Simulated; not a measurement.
# Lu2Ge2Al, a composed functional: a self-consistent calculation at fixed positions

Program: an electronic-structure code (development build), plane waves with its own PAW datasets. The cell is disordered. It was generated, and needn't be a real material.

## Input

Lengths are in Å, energies in eV and positions fractional. Keys for the starting density, mixing and convergence are left out.

```yaml
crystal:
  lattice:
    - [4.439429, 0.4791, 0.535285]
    - [-0.35125, 4.271734, -0.938353]
    - [-0.192367, 0.873313, 5.746448]
  atoms:
    - { symbol: Lu, position: [0.511984, 0.381063, 0.202807] }
    - { symbol: Lu, position: [0.355177, 0.055976, 0.715196] }
    - { symbol: Ge, position: [0.818882, 0.854381, 0.967327] }
    - { symbol: Ge, position: [0.961823, 0.434777, 0.504571] }
    - { symbol: Al, position: [0.112105, 0.89021, 0.294754] }
kpoints:
  mp_grid: { grid: [4, 4, 3], shift: [0.5, 0.5, 0.5] }
magnetization:
  spin_polarized: false
scf:
  occupations: { method: fermi_dirac, width: 0.0175 }
  lower_state_search: "off"
hamiltonian:
  pseudopotentials: { kind: paw }
  xc:
    exchange: { pbe: { weight: 1.0, kappa: 0.466, mu: 0.2503 } }
    correlation: lyp
basis:
  ecutwfc: 420
```

## Result

- Free energy: -38623.6011 eV per cell, -7724.7202 eV per atom (its zero depends on the PAW datasets)
- Energy extrapolated to zero smearing: -38623.5994 eV per cell
- Valence electrons: 81
- k-points at the start of the run: 24
- Spin: not polarised

Electrons near each atom are the smooth valence density's integral over a sphere (radii in Å: Lu 1.40, Ge 1.40, Al 1.40). The spheres may overlap, only waves up to 11 Å⁻¹ are summed, and the values aren't ionic charges.

| Atom | Electrons |
|---|---|
| Lu 1 | 22.99 |
| Lu 2 | 22.88 |
| Ge 3 | 13.09 |
| Ge 4 | 13.09 |
| Al 5 | 2.34 |

Long-wave Fourier components of the smooth valence density, as its integral over the cell times exp(-iG·r), in electrons:

| h k l | d, Å | Re | Im |
|---|---|---|---|
| 0 0 1 | 5.774 | 0.88 | 1.40 |
| 1 0 0 | 4.474 | -15.8 | -2.26 |
| 0 1 0 | 4.379 | 1.74 | -15.5 |
| 1 0 1 | 3.724 | 4.02 | 18.4 |
| 0 1 -1 | 3.600 | 15.1 | -20.7 |
| 0 1 1 | 3.388 | 1.22 | 40.0 |
| 1 0 -1 | 3.375 | -21.7 | 3.41 |
| 1 1 0 | 3.138 | -13.1 | 4.32 |
| 1 -1 0 | 3.121 | 6.55 | -26.4 |
| 1 -1 1 | 2.888 | 25.7 | -13.9 |
| 0 0 2 | 2.887 | -11.2 | -12.9 |
| 1 1 1 | 2.788 | 26.6 | -8.68 |
| 1 1 -1 | 2.728 | -6.75 | 45.1 |
| 1 -1 -1 | 2.622 | 18.6 | 13.8 |

This state isn't known to be the ground state.
